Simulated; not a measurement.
# Bi2Mn2N6, r2SCAN: a self-consistent calculation at fixed positions

Program: an electronic-structure code (development build), plane waves with its own PAW datasets. The cell is a known structure type with other elements put in, at an estimated volume. It was generated, and needn't be a real material.

## Input

Lengths are in Å, energies in eV and positions fractional. Keys for the starting density, mixing and convergence are left out.

```yaml
crystal:
  lattice:
    - [5.64557377, 0.0, 0.0]
    - [-2.82278738, 4.88921159, 0.0]
    - [-2.82278738, 1.62973355, 4.67282216]
  atoms:
    - { symbol: Bi, position: [0.0, 0.0, 0.0] }
    - { symbol: Bi, position: [0.5, 0.5, 0.5] }
    - { symbol: Mn, position: [0.2205, 0.7795, 0.6615] }
    - { symbol: Mn, position: [0.7205, 0.2795, 0.1615] }
    - { symbol: "N", position: [0.3974, 0.067, 0.8548] }
    - { symbol: "N", position: [0.933, 0.4756, 0.8548] }
    - { symbol: "N", position: [0.5244, 0.6026, 0.8548] }
    - { symbol: "N", position: [0.433, 0.1026, 0.3548] }
    - { symbol: "N", position: [0.0244, 0.567, 0.3548] }
    - { symbol: "N", position: [0.8974, 0.9756, 0.3548] }
kpoints:
  mp_grid: { grid: [4, 4, 4], shift: [0.0, 0.0, 0.0] }
magnetization:
  spin_polarized: false
scf:
  occupations: { method: fermi_dirac, width: 0.0447 }
  lower_state_search: "off"
hamiltonian:
  pseudopotentials: { kind: paw }
  xc: r2scan
basis:
  ecutwfc: 500
```

## Result

- Free energy: -34929.9522 eV per cell, -3492.9952 eV per atom (its zero depends on the PAW datasets)
- Energy extrapolated to zero smearing: -34929.9152 eV per cell
- Valence electrons: 90
- k-points at the start of the run: 13
- Spin: not polarised

Electrons near each atom are the smooth valence density's integral over a sphere (radii in Å: Bi 1.40, Mn 1.40, N 1.02). The spheres may overlap, only waves up to 11 Å⁻¹ are summed, and the values aren't ionic charges.

| Atom | Electrons |
|---|---|
| Bi 1 | 12.72 |
| Bi 2 | 12.72 |
| Mn 3 | 15.03 |
| Mn 4 | 15.03 |
| N 5 | 4.71 |
| N 6 | 4.71 |
| N 7 | 4.71 |
| N 8 | 4.71 |
| N 9 | 4.71 |
| N 10 | 4.71 |

Long-wave Fourier components of the smooth valence density, as its integral over the cell times exp(-iG·r), in electrons:

| h k l | d, Å | Re | Im |
|---|---|---|---|
| 0 1 1 | 4.010 | -6.69 | -13.9 |
| 1 -1 0 | 4.010 | -6.69 | -13.9 |
| 1 0 -1 | 4.010 | -6.69 | 13.9 |
| 1 0 1 | 2.848 | 26.2 | 8.77 |
| 1 -1 -2 | 2.848 | 26.2 | -8.77 |
| 0 1 -1 | 2.848 | 26.2 | -8.77 |
| 1 1 0 | 2.823 | 27.2 | 0.00 |
| 1 -2 -1 | 2.823 | 27.2 | 0.00 |
| 2 -1 -1 | 2.823 | 27.2 | 0.00 |
| 1 1 1 | 2.416 | 6.39 | -4.90 |
| 1 -2 0 | 2.416 | 6.39 | -4.90 |
| 1 -2 -2 | 2.416 | -6.39 | -4.90 |
| 2 -1 0 | 2.416 | -6.39 | 4.90 |
| 2 -1 -2 | 2.416 | 6.39 | 4.90 |

This state isn't known to be the ground state.
